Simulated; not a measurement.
# ZrB, HSE06: a self-consistent calculation at fixed positions

Program: an electronic-structure code (development build), plane waves with its own PAW datasets. The cell is a known structure type with other elements put in, at an estimated volume. It was generated, and needn't be a real material.

## Input

Lengths are in Å, energies in eV and positions fractional. Keys for the starting density, mixing and convergence are left out.

```yaml
crystal:
  lattice:
    - [0.0, 2.186499, 2.186499]
    - [2.186499, 0.0, 2.186499]
    - [2.186499, 2.186499, 0.0]
  atoms:
    - { symbol: Zr, position: [0.5, 0.5, 0.5] }
    - { symbol: B, position: [0.0, 0.0, 0.0] }
kpoints:
  mp_grid: { grid: [4, 4, 4], shift: [0, 0, 0] }
magnetization:
  spin_polarized: false
scf:
  occupations: { method: fermi_dirac }
hamiltonian:
  pseudopotentials: { kind: paw }
  xc: hse06
basis:
  ecutwfc: 420
```

## Result

The hybrid ran on the mesh above. Its free energy and density were then corrected to a 7×7×7 mesh, by adding the change that a PBE run showed between the two meshes.

- Free energy: -4340.7521 eV per cell, -2170.3761 eV per atom (its zero depends on the PAW datasets)
- Valence electrons: 15
- k-points at the start of the run: 8
- Spin: not polarised

Electrons near each atom are the smooth valence density's integral over a sphere (radii in Å: Zr 1.40, B 1.15). The spheres may overlap, only waves up to 11 Å⁻¹ are summed, and the values aren't ionic charges.

| Atom | Electrons |
|---|---|
| Zr 1 | 11.09 |
| B 2 | 3.46 |

Long-wave Fourier components of the smooth valence density, as its integral over the cell times exp(-iG·r), in electrons:

| h k l | d, Å | Re | Im |
|---|---|---|---|
| 0 0 1 | 2.525 | -3.70 | 0.00 |
| 0 1 0 | 2.525 | -3.70 | 0.00 |
| 1 0 0 | 2.525 | -3.70 | 0.00 |
| 1 1 1 | 2.525 | -3.70 | 0.00 |
| 0 1 1 | 2.187 | 4.49 | 0.00 |
| 1 0 1 | 2.187 | 4.49 | 0.00 |
| 1 1 0 | 2.187 | 4.49 | 0.00 |
| 0 1 -1 | 1.546 | 1.68 | 0.00 |
| 1 0 -1 | 1.546 | 1.68 | 0.00 |
| 1 1 2 | 1.546 | 1.68 | 0.00 |
| 1 2 1 | 1.546 | 1.68 | 0.00 |
| 1 -1 0 | 1.546 | 1.68 | 0.00 |
| 2 1 1 | 1.546 | 1.68 | 0.00 |
| 0 1 2 | 1.319 | -0.81 | 0.00 |

This state isn't known to be the ground state.
